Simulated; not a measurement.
# La2I4, PBEsol with spin-orbit coupling: a self-consistent calculation at fixed positions

Program: an electronic-structure code (development build), plane waves with its own PAW datasets. The cell is strained, with displaced atoms. It was generated, and needn't be a real material.

## Input

Lengths are in Å, energies in eV and positions fractional. Keys for the starting density, mixing and convergence are left out.

```yaml
crystal:
  lattice:
    - [-0.020868, 7.752892, 0.018389]
    - [3.82087, -0.010434, 0.003987]
    - [1.898117, 1.916631, -6.9303]
  atoms:
    - { symbol: La, position: [0.00081, 0.009103, 0.00823] }
    - { symbol: La, position: [0.472582, 0.020997, 0.019588] }
    - { symbol: I, position: [0.227734, 0.357092, 0.309009] }
    - { symbol: I, position: [0.708179, 0.357489, 0.257944] }
    - { symbol: I, position: [0.277289, 0.586086, 0.725043] }
    - { symbol: I, position: [0.809039, 0.626348, 0.732339] }
kpoints:
  mp_grid: { grid: [3, 5, 3], shift: [0.5, 0.5, 0.5] }
magnetization:
  noncollinear: true
  spin_orbit: true
scf:
  occupations: { method: fermi_dirac }
hamiltonian:
  pseudopotentials: { kind: paw_fr }
  xc: pbesol
basis:
  ecutwfc: 420
```

## Result

- Free energy: -42081.9525 eV per cell, -7013.6587 eV per atom (its zero depends on the PAW datasets)
- Energy extrapolated to zero smearing: -42081.9078 eV per cell
- Valence electrons: 90
- k-points at the start of the run: 23
- Spin: spinor wavefunctions, with every site's spin moment under 0.01 μB

Electrons near each atom are the smooth valence density's integral over a sphere (radii in Å: La 1.40, I 1.40). The spheres may overlap, only waves up to 11 Å⁻¹ are summed, and the values aren't ionic charges.

| Atom | Electrons |
|---|---|
| La 1 | 8.27 |
| La 2 | 8.25 |
| I 3 | 15.16 |
| I 4 | 15.17 |
| I 5 | 15.16 |
| I 6 | 15.12 |

Long-wave Fourier components of the smooth valence density, as its integral over the cell times exp(-iG·r), in electrons:

| h k l | d, Å | Re | Im |
|---|---|---|---|
| 1 0 0 | 7.476 | 1.25 | -2.76 |
| 0 0 1 | 6.937 | 7.21 | -0.74 |
| 1 0 1 | 5.928 | 0.53 | 9.13 |
| 1 0 -1 | 4.523 | -1.53 | -1.20 |
| 2 0 0 | 3.738 | -31.3 | 4.64 |
| 2 0 1 | 3.729 | -2.87 | 2.04 |
| 0 1 0 | 3.686 | -22.6 | -5.02 |
| 0 1 1 | 3.682 | -16.2 | -4.06 |
| 1 0 2 | 3.523 | 5.04 | -1.90 |
| 0 0 2 | 3.468 | -31.5 | 1.02 |
| 1 -1 0 | 3.409 | 1.87 | -1.85 |
| 1 1 1 | 3.393 | -0.19 | -7.03 |
| 1 -1 -1 | 3.220 | -0.29 | -4.31 |
| 1 1 0 | 3.212 | -2.26 | 4.52 |

This state isn't known to be the ground state.
